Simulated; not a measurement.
# Pd6Mg2, r2SCAN: a self-consistent calculation at fixed positions

Program: an electronic-structure code (development build), plane waves with its own PAW datasets. The cell is a known structure type with other elements put in, at an estimated volume. It was generated, and needn't be a real material.

## Input

Lengths are in Å, energies in eV and positions fractional. Keys for the starting density, mixing and convergence are left out.

```yaml
crystal:
  lattice:
    - [0.0, 3.993448, 0.0]
    - [3.993448, 0.0, 0.0]
    - [1.996724, 1.996724, -7.907292]
  atoms:
    - { symbol: Pd, position: [0.75, 0.25, 0.5] }
    - { symbol: Pd, position: [0.25, 0.75, 0.5] }
    - { symbol: Pd, position: [0.5, 0.0, 0.0] }
    - { symbol: Pd, position: [0.0, 0.5, 0.0] }
    - { symbol: Pd, position: [0.3745, 0.3745, 0.251] }
    - { symbol: Pd, position: [0.6255, 0.6255, 0.749] }
    - { symbol: Mg, position: [0.12465, 0.12465, 0.7507] }
    - { symbol: Mg, position: [0.87535, 0.87535, 0.2493] }
kpoints:
  mp_grid: { grid: [5, 5, 3], shift: [0.5, 0.5, 0.5] }
magnetization:
  spin_polarized: false
scf:
  occupations: { method: fermi_dirac }
  lower_state_search: "off"
hamiltonian:
  pseudopotentials: { kind: paw }
  xc: r2scan
basis:
  ecutwfc: 500
```

## Result

- Free energy: -45771.1091 eV per cell, -5721.3886 eV per atom (its zero depends on the PAW datasets)
- Energy extrapolated to zero smearing: -45771.0067 eV per cell
- Valence electrons: 128
- k-points at the start of the run: 24
- Spin: not polarised

Electrons near each atom are the smooth valence density's integral over a sphere (radii in Å: Pd 1.40, Mg 1.40). The spheres may overlap, only waves up to 11 Å⁻¹ are summed, and the values aren't ionic charges.

| Atom | Electrons |
|---|---|
| Pd 1 | 17.34 |
| Pd 2 | 17.34 |
| Pd 3 | 17.33 |
| Pd 4 | 17.33 |
| Pd 5 | 17.31 |
| Pd 6 | 17.31 |
| Mg 7 | 9.10 |
| Mg 8 | 9.10 |

Long-wave Fourier components of the smooth valence density, as its integral over the cell times exp(-iG·r), in electrons:

| h k l | d, Å | Re | Im |
|---|---|---|---|
| 0 0 1 | 7.907 | -0.12 | 0.00 |
| 0 0 2 | 3.954 | 12.0 | 0.00 |
| 0 1 0 | 3.872 | -8.25 | 0.00 |
| 0 1 1 | 3.872 | -8.25 | 0.00 |
| 1 0 0 | 3.872 | -8.25 | 0.00 |
| 1 0 1 | 3.872 | -8.25 | 0.00 |
| 0 1 2 | 3.183 | 7.21 | 0.00 |
| 0 1 -1 | 3.183 | 7.21 | 0.00 |
| 1 0 2 | 3.183 | 7.21 | 0.00 |
| 1 0 -1 | 3.183 | 7.21 | 0.00 |
| 1 1 1 | 2.824 | -8.45 | 0.00 |
| 1 -1 0 | 2.824 | -8.46 | 0.00 |
| 1 1 0 | 2.659 | -0.07 | 0.00 |
| 1 1 2 | 2.659 | -0.07 | 0.00 |

This state isn't known to be the ground state.
